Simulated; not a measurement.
# SNa2, B3LYP: a self-consistent calculation at fixed positions

Program: an electronic-structure code (development build), plane waves with its own PAW datasets. The cell is a known structure type with other elements put in, at an estimated volume. It was generated, and needn't be a real material.

## Input

Lengths are in Å, energies in eV and positions fractional. Keys for the starting density, mixing and convergence are left out.

```yaml
crystal:
  lattice:
    - [0.0, 3.217476, 3.217476]
    - [3.217476, 0.0, 3.217476]
    - [3.217476, 3.217476, 0.0]
  atoms:
    - { symbol: S, position: [0.0, 0.0, 0.0] }
    - { symbol: Na, position: [0.25, 0.25, 0.25] }
    - { symbol: Na, position: [0.75, 0.75, 0.75] }
kpoints:
  mp_grid: { grid: [3, 3, 3], shift: [0, 0, 0] }
magnetization:
  spin_polarized: false
scf:
  occupations: { method: fermi_dirac }
hamiltonian:
  pseudopotentials: { kind: paw }
  xc: b3lyp
basis:
  ecutwfc: 420
```

## Result

The hybrid ran on the mesh above. Its free energy and density were then corrected to a 5×5×5 mesh, by adding the change that a BLYP run showed between the two meshes.

- Free energy: -3890.1456 eV per cell, -1296.7152 eV per atom (its zero depends on the PAW datasets)
- Valence electrons: 24
- k-points at the start of the run: 4
- Spin: not polarised

Electrons near each atom are the smooth valence density's integral over a sphere (radii in Å: S 1.32, Na 1.40). The spheres may overlap, only waves up to 11 Å⁻¹ are summed, and the values aren't ionic charges.

| Atom | Electrons |
|---|---|
| S 1 | 5.38 |
| Na 2 | 8.34 |
| Na 3 | 8.34 |

Long-wave Fourier components of the smooth valence density, as its integral over the cell times exp(-iG·r), in electrons:

| h k l | d, Å | Re | Im |
|---|---|---|---|
| 0 0 1 | 3.715 | 3.77 | 0.00 |
| 0 1 0 | 3.715 | 3.77 | 0.00 |
| 1 0 0 | 3.715 | 3.77 | 0.00 |
| 1 1 1 | 3.715 | 3.77 | 0.00 |
| 0 1 1 | 3.217 | -10.6 | 0.00 |
| 1 0 1 | 3.217 | -10.6 | 0.00 |
| 1 1 0 | 3.217 | -10.6 | 0.00 |
| 0 1 -1 | 2.275 | 12.9 | 0.00 |
| 1 0 -1 | 2.275 | 12.9 | 0.00 |
| 1 1 2 | 2.275 | 12.9 | 0.00 |
| 1 2 1 | 2.275 | 12.9 | 0.00 |
| 1 -1 0 | 2.275 | 12.9 | 0.00 |
| 2 1 1 | 2.275 | 12.9 | 0.00 |
| 0 1 2 | 1.940 | 0.60 | 0.00 |

This state isn't known to be the ground state.
